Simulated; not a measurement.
# Pd3B, PBE: a self-consistent calculation at fixed positions

Program: an electronic-structure code (development build), plane waves with its own PAW datasets. The cell is a crystal's, with a point defect. It was generated, and needn't be a real material.

## Input

Lengths are in Å, energies in eV and positions fractional. Keys for the starting density, mixing and convergence are left out.

```yaml
crystal:
  lattice:
    - [4.229013, 0.026849, -0.018745]
    - [0.026849, 4.092593, 0.023766]
    - [-0.018745, 0.023766, 4.176301]
  atoms:
    - { symbol: Pd, position: [0.021147, 0.476315, 0.540487] }
    - { symbol: Pd, position: [0.51502, 0.992808, 0.501068] }
    - { symbol: Pd, position: [0.515278, 0.521201, 0.968355] }
    - { symbol: B, position: [0.530008, 0.498139, 0.517708] }
kpoints:
  mp_grid: { grid: [4, 5, 4], shift: [0.5, 0.5, 0.5] }
magnetization:
  spin_polarized: false
scf:
  occupations: { method: fermi_dirac }
  lower_state_search: "off"
hamiltonian:
  pseudopotentials: { kind: paw }
  xc: pbe
basis:
  ecutwfc: 420
```

## Result

- Free energy: -21073.5871 eV per cell, -5268.3968 eV per atom (its zero depends on the PAW datasets)
- Energy extrapolated to zero smearing: -21073.5567 eV per cell
- Valence electrons: 57
- k-points at the start of the run: 40
- Spin: not polarised

Electrons near each atom are the smooth valence density's integral over a sphere (radii in Å: Pd 1.40, B 1.15). The spheres may overlap, only waves up to 11 Å⁻¹ are summed, and the values aren't ionic charges.

| Atom | Electrons |
|---|---|
| Pd 1 | 17.31 |
| Pd 2 | 17.41 |
| Pd 3 | 17.42 |
| B 4 | 3.50 |

Long-wave Fourier components of the smooth valence density, as its integral over the cell times exp(-iG·r), in electrons:

| h k l | d, Å | Re | Im |
|---|---|---|---|
| 1 0 0 | 4.229 | -16.1 | 1.20 |
| 0 0 1 | 4.176 | -15.9 | 6.73 |
| 0 1 0 | 4.092 | -15.7 | 0.40 |
| 1 0 -1 | 2.985 | -9.66 | 0.91 |
| 1 1 0 | 2.960 | -10.5 | -2.46 |
| 1 0 1 | 2.958 | -9.36 | 1.52 |
| 0 1 1 | 2.940 | -10.1 | -2.60 |
| 1 -1 0 | 2.922 | -9.53 | 4.89 |
| 0 1 -1 | 2.906 | -10.3 | 7.73 |
| 1 1 1 | 2.417 | 27.3 | -2.74 |
| 1 1 -1 | 2.413 | 26.3 | -1.78 |
| 1 -1 -1 | 2.410 | 27.3 | -3.01 |
| 1 -1 1 | 2.378 | 25.5 | -3.63 |
| 2 0 0 | 2.114 | 24.1 | -5.37 |

This state isn't known to be the ground state.
